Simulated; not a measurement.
# FeIn, ωPBEh: a self-consistent calculation at fixed positions

Program: an electronic-structure code (development build), plane waves with its own PAW datasets. The cell is a known structure type with other elements put in, then strained and with its atoms displaced. It was generated, and needn't be a real material.

## Input

Lengths are in Å, energies in eV and positions fractional. Keys for the starting density, mixing and convergence are left out.

```yaml
crystal:
  lattice:
    - [3.159921, -0.072509, 0.041686]
    - [-0.072509, 2.977449, -0.039174]
    - [0.041686, -0.039174, 3.14546]
  atoms:
    - { symbol: Fe, position: [0.955272, 0.030307, 0.961232] }
    - { symbol: In, position: [0.551217, 0.539473, 0.543616] }
kpoints:
  mp_grid: { grid: [4, 4, 4], shift: [0, 0, 0] }
magnetization:
  spin_polarized: false
scf:
  occupations: { method: fermi_dirac }
hamiltonian:
  pseudopotentials: { kind: paw }
  xc: wpbeh
basis:
  ecutwfc: 420
```

## Result

The hybrid ran on the mesh above. Its free energy and density were then corrected to a 6×6×6 mesh, by adding the change that a PBE run showed between the two meshes.

- Free energy: -10075.5731 eV per cell, -5037.7865 eV per atom (its zero depends on the PAW datasets)
- Valence electrons: 29
- k-points at the start of the run: 36
- Spin: not polarised

Electrons near each atom are the smooth valence density's integral over a sphere (radii in Å: Fe 1.40, In 1.40). The spheres may overlap, only waves up to 11 Å⁻¹ are summed, and the values aren't ionic charges.

| Atom | Electrons |
|---|---|
| Fe 1 | 15.95 |
| In 2 | 11.89 |

Long-wave Fourier components of the smooth valence density, as its integral over the cell times exp(-iG·r), in electrons:

| h k l | d, Å | Re | Im |
|---|---|---|---|
| 1 0 0 | 3.156 | 3.91 | 5.84 |
| 0 0 1 | 3.144 | 3.91 | 5.03 |
| 0 1 0 | 2.974 | 3.95 | -0.31 |
| 1 0 1 | 2.256 | 12.7 | 1.59 |
| 1 -1 0 | 2.217 | 13.7 | 3.80 |
| 1 0 -1 | 2.200 | 14.6 | 0.09 |
| 0 1 -1 | 2.188 | 13.6 | -3.70 |
| 0 1 1 | 2.135 | 13.4 | -2.10 |
| 1 1 0 | 2.116 | 13.1 | -1.95 |
| 1 -1 1 | 1.844 | 1.90 | 6.52 |
| 1 -1 -1 | 1.782 | 3.40 | 0.89 |
| 1 1 -1 | 1.756 | 3.56 | 0.02 |
| 1 1 1 | 1.755 | 4.34 | 5.29 |
| 2 0 0 | 1.578 | 7.96 | 1.52 |

This state isn't known to be the ground state.
